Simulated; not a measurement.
# SbSe4Na3, r2SCAN: a self-consistent calculation at fixed positions

Program: an electronic-structure code (development build), plane waves with its own PAW datasets. The cell is disordered. It was generated, and needn't be a real material.

## Input

Lengths are in Å, energies in eV and positions fractional. Keys for the starting density, mixing and convergence are left out.

```yaml
crystal:
  lattice:
    - [6.280594, 0.074239, 0.968245]
    - [0.244886, 6.476132, -0.577039]
    - [-0.368991, -0.338331, 5.247677]
  atoms:
    - { symbol: Sb, position: [0.730433, 0.931953, 0.560512] }
    - { symbol: Se, position: [0.726618, 0.645016, 0.038163] }
    - { symbol: Se, position: [0.133922, 0.087732, 0.428351] }
    - { symbol: Se, position: [0.900079, 0.489483, 0.451483] }
    - { symbol: Se, position: [0.021568, 0.943354, 0.946668] }
    - { symbol: Na, position: [0.154025, 0.41008, 0.903295] }
    - { symbol: Na, position: [0.548201, 0.148673, 0.120479] }
    - { symbol: Na, position: [0.342466, 0.659074, 0.43028] }
kpoints:
  mp_grid: { grid: [3, 3, 4], shift: [0.0, 0.0, 0.0] }
magnetization:
  spin_polarized: false
scf:
  occupations: { method: fermi_dirac }
  lower_state_search: "off"
hamiltonian:
  pseudopotentials: { kind: paw }
  xc: r2scan
basis:
  ecutwfc: 500
```

## Result

- Free energy: -32879.2787 eV per cell, -4109.9098 eV per atom (its zero depends on the PAW datasets)
- Energy extrapolated to zero smearing: -32879.2094 eV per cell
- Valence electrons: 106
- k-points at the start of the run: 19
- Spin: not polarised

Electrons near each atom are the smooth valence density's integral over a sphere (radii in Å: Sb 1.40, Se 1.40, Na 1.40). The spheres may overlap, only waves up to 11 Å⁻¹ are summed, and the values aren't ionic charges.

| Atom | Electrons |
|---|---|
| Sb 1 | 12.90 |
| Se 2 | 14.82 |
| Se 3 | 14.88 |
| Se 4 | 14.84 |
| Se 5 | 14.88 |
| Na 6 | 8.21 |
| Na 7 | 8.19 |
| Na 8 | 8.22 |

Long-wave Fourier components of the smooth valence density, as the integral over the cell of the density times exp(-iG·r), in electrons:

| h k l | d, Å | Re | Im |
|---|---|---|---|
| 0 1 0 | 6.420 | 8.03 | 9.40 |
| 1 0 0 | 6.326 | 24.6 | 12.0 |
| 0 0 1 | 5.188 | -5.43 | -8.64 |
| 1 1 0 | 4.620 | -12.1 | -8.79 |
| 1 -1 0 | 4.400 | 18.4 | -2.77 |
| 0 1 -1 | 4.389 | 1.66 | -0.18 |
| 1 0 1 | 4.197 | -4.25 | 10.6 |
| 1 0 -1 | 3.848 | -4.14 | -1.88 |
| 0 1 1 | 3.755 | -4.21 | 6.90 |
| 1 -1 1 | 3.678 | 4.56 | -8.73 |
| 1 1 -1 | 3.538 | 11.9 | 10.6 |
| 1 1 1 | 3.369 | -8.94 | 11.5 |
| 0 2 0 | 3.210 | 26.3 | -11.7 |
| 2 0 0 | 3.163 | -6.09 | -13.2 |

This state isn't known to be the ground state.
